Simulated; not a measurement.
# SnNaF6, r2SCAN: a self-consistent calculation at fixed positions

Program: an electronic-structure code (development build), plane waves with its own PAW datasets. The cell is a known structure type with other elements put in, at an estimated volume. It was generated, and needn't be a real material.

## Input

Lengths are in Å, energies in eV and positions fractional. Keys for the starting density, mixing and convergence are left out.

```yaml
crystal:
  lattice:
    - [5.316507, 0.0, 0.0]
    - [-2.658253, 4.604233, 0.0]
    - [0.0, -3.069485, 4.913325]
  atoms:
    - { symbol: Sn, position: [0.0, 0.0, 0.0] }
    - { symbol: Na, position: [0.5, 0.0, 0.5] }
    - { symbol: F, position: [0.399, 0.214, 0.24] }
    - { symbol: F, position: [0.026, 0.425, 0.24] }
    - { symbol: F, position: [0.815, 0.841, 0.24] }
    - { symbol: F, position: [0.601, 0.786, 0.76] }
    - { symbol: F, position: [0.974, 0.575, 0.76] }
    - { symbol: F, position: [0.185, 0.159, 0.76] }
kpoints:
  mp_grid: { grid: [4, 5, 4], shift: [0.0, 0.0, 0.5] }
magnetization:
  spin_polarized: false
scf:
  occupations: { method: fermi_dirac }
  lower_state_search: "off"
hamiltonian:
  pseudopotentials: { kind: paw }
  xc: r2scan
basis:
  ecutwfc: 500
```

## Result

- Free energy: -12386.9214 eV per cell, -1548.3652 eV per atom (its zero depends on the PAW datasets)
- Energy extrapolated to zero smearing: -12386.7810 eV per cell
- Valence electrons: 65
- k-points at the start of the run: 40
- Spin: not polarised

Electrons near each atom are the smooth valence density's integral over a sphere (radii in Å: Sn 1.40, Na 1.40, F 0.96). The spheres may overlap, only waves up to 11 Å⁻¹ are summed, and the values aren't ionic charges.

| Atom | Electrons |
|---|---|
| Sn 1 | 12.94 |
| Na 2 | 8.18 |
| F 3 | 6.68 |
| F 4 | 6.68 |
| F 5 | 6.68 |
| F 6 | 6.68 |
| F 7 | 6.68 |
| F 8 | 6.68 |

Long-wave Fourier components of the smooth valence density, as its integral over the cell times exp(-iG·r), in electrons:

| h k l | d, Å | Re | Im |
|---|---|---|---|
| 0 0 1 | 4.913 | 5.37 | 0.00 |
| 0 1 -1 | 4.395 | 9.94 | 0.00 |
| 1 0 0 | 4.395 | 9.94 | 0.00 |
| 1 -1 0 | 4.395 | 9.94 | 0.00 |
| 0 1 0 | 3.905 | 15.2 | 0.00 |
| 1 0 -1 | 3.905 | 15.2 | 0.00 |
| 1 -1 1 | 3.905 | 15.2 | 0.00 |
| 0 1 -2 | 2.877 | 16.4 | 0.00 |
| 1 0 1 | 2.877 | 16.4 | 0.00 |
| 1 -1 -1 | 2.877 | 16.4 | 0.00 |
| 1 -2 1 | 2.658 | 0.18 | 0.00 |
| 1 1 -1 | 2.658 | 0.18 | 0.00 |
| 2 -1 0 | 2.658 | 0.18 | 0.00 |
| 0 1 1 | 2.483 | -5.11 | 0.00 |

This state isn't known to be the ground state.
